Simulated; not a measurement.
# H4Ni2, B3LYP: a self-consistent calculation at fixed positions

Program: an electronic-structure code (development build), plane waves with its own PAW datasets. The cell is a known structure type with other elements put in, at an estimated volume. It was generated, and needn't be a real material.

## Input

Lengths are in Å, energies in eV and positions fractional. Keys for the starting density, mixing and convergence are left out.

```yaml
crystal:
  lattice:
    - [0.0, 3.03181, 3.03181]
    - [3.03181, 0.0, 3.03181]
    - [3.03181, 3.03181, 0.0]
  atoms:
    - { symbol: H, position: [0.625, 0.625, 0.625], spin: 0.0 }
    - { symbol: H, position: [0.125, 0.625, 0.625], spin: 0.0 }
    - { symbol: H, position: [0.625, 0.625, 0.125], spin: 0.0 }
    - { symbol: H, position: [0.625, 0.125, 0.625], spin: 0.0 }
    - { symbol: Ni, position: [0.0, 0.0, 0.0], spin: 2.0 }
    - { symbol: Ni, position: [0.25, 0.25, 0.25], spin: 2.0 }
kpoints:
  mp_grid: { grid: [5, 5, 5], shift: [0, 0, 0] }
magnetization:
  spin_polarized: true
scf:
  occupations: { method: fermi_dirac, width: 0.0665 }
hamiltonian:
  pseudopotentials: { kind: paw }
  xc: b3lyp
basis:
  ecutwfc: 420
```

## Result

- Free energy: -11747.5740 eV per cell, -1957.9290 eV per atom (its zero depends on the PAW datasets)
- Energy extrapolated to zero smearing: -11747.5716 eV per cell
- Valence electrons: 40
- k-points at the start of the run: 10
- Spin: collinear
- Total spin moment of the cell: about 1.7 μB

Electrons near each atom are the smooth valence density's integral over a sphere (radii in Å: H 0.66, Ni 1.38). The spheres may overlap, only waves up to 11 Å⁻¹ are summed, and the values aren't ionic charges. The spin moments are the program's own, from other spheres that don't overlap.

| Atom | Electrons | Spin moment, μB |
|---|---|---|
| H 1 | 0.47 | -0.07 |
| H 2 | 0.46 | -0.06 |
| H 3 | 0.46 | -0.07 |
| H 4 | 0.46 | -0.07 |
| Ni 5 | 17.10 | 0.99 |
| Ni 6 | 17.10 | 0.99 |

Long-wave Fourier components of the smooth valence density, as its integral over the cell times exp(-iG·r), in electrons:

| h k l | d, Å | Re | Im |
|---|---|---|---|
| 0 0 1 | 3.501 | 13.5 | -13.5 |
| 0 1 0 | 3.501 | 13.5 | -13.5 |
| 1 0 0 | 3.501 | 13.5 | -13.5 |
| 1 1 1 | 3.501 | 13.5 | 13.5 |
| 1 0 1 | 3.032 | 0.05 | 0.00 |
| 1 1 0 | 3.032 | -0.05 | 0.00 |
| 0 1 -1 | 2.144 | 22.4 | 0.00 |
| 1 0 -1 | 2.144 | 22.2 | 0.00 |
| 1 1 2 | 2.144 | 22.2 | 0.00 |
| 1 2 1 | 2.144 | 22.2 | 0.00 |
| 1 -1 0 | 2.144 | 22.2 | 0.00 |
| 2 1 1 | 2.144 | 22.4 | 0.00 |
| 0 1 2 | 1.828 | 10.1 | 10.1 |
| 0 2 1 | 1.828 | 10.1 | 10.1 |

This state isn't known to be the ground state.
